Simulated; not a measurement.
# Cr2P2, r2SCAN +U: a self-consistent calculation at fixed positions

Program: an electronic-structure code (development build), plane waves with its own PAW datasets. The cell is a known structure type with other elements put in, at an estimated volume. It was generated, and needn't be a real material.

## Input

Lengths are in Å, energies in eV and positions fractional. Keys for the starting density, mixing and convergence are left out.

```yaml
crystal:
  lattice:
    - [5.03295475, 2.51647738, 2.51647738]
    - [2.51647738, 5.03295475, 2.51647738]
    - [2.51647738, 2.51647738, 5.03295475]
  atoms:
    - { symbol: Cr, position: [0.0, 0.0, 0.0], spin: 3.0 }
    - { symbol: Cr, position: [0.5, 0.5, 0.5], spin: 3.0 }
    - { symbol: P, position: [0.25, 0.25, 0.25] }
    - { symbol: P, position: [0.75, 0.75, 0.75] }
kpoints:
  mp_grid: { grid: [6, 6, 6], shift: [0.0, 0.0, 0.0] }
magnetization:
  spin_polarized: true
scf:
  occupations: { method: fermi_dirac }
hamiltonian:
  pseudopotentials: { kind: paw }
  xc: r2scan
  hubbard:
    sites: [{ species: Cr, l: d, u_eff: 3.46 }]
    projectors: all-electron-ortho-atomic
basis:
  ecutwfc: 500
```

## Result

- Free energy: -8281.5581 eV per cell, -2070.3895 eV per atom (its zero depends on the PAW datasets)
- Energy extrapolated to zero smearing: -8281.5355 eV per cell
- Valence electrons: 38
- k-points at the start of the run: 32
- Spin: collinear
- Total spin moment of the cell: about 6.1 μB

Electrons near each atom are the smooth valence density's integral over a sphere (radii in Å: Cr 1.40, P 1.39). The spheres may overlap, only waves up to 11 Å⁻¹ are summed, and the values aren't ionic charges. The spin moments are the program's own, from other spheres that don't overlap.

| Atom | Electrons | Spin moment, μB |
|---|---|---|
| Cr 1 | 13.25 | 3.31 |
| Cr 2 | 13.25 | 3.31 |
| P 3 | 4.72 | -0.43 |
| P 4 | 4.72 | -0.43 |

Long-wave Fourier components of the smooth valence density, as the integral over the cell of the density times exp(-iG·r), in electrons:

| h k l | d, Å | Re | Im |
|---|---|---|---|
| 2 2 2 | 2.906 | 15.0 | 0.00 |
| 0 1 1 | 2.906 | 15.0 | 0.00 |
| 1 0 1 | 2.906 | 15.0 | 0.00 |
| 1 1 0 | 2.906 | 15.0 | 0.00 |
| 1 1 2 | 2.517 | 18.7 | 0.00 |
| 1 2 1 | 2.517 | 18.7 | 0.00 |
| 2 1 1 | 2.517 | 18.7 | 0.00 |
| 3 2 3 | 1.779 | 11.7 | 0.00 |
| 2 3 3 | 1.779 | 11.7 | 0.00 |
| 3 3 2 | 1.779 | 11.7 | 0.00 |
| 0 1 -1 | 1.779 | 11.7 | 0.00 |
| 1 0 -1 | 1.779 | 11.7 | 0.00 |
| 1 -1 0 | 1.779 | 11.7 | 0.00 |
| 4 3 3 | 1.518 | 9.67 | 0.00 |

This state isn't known to be the ground state.
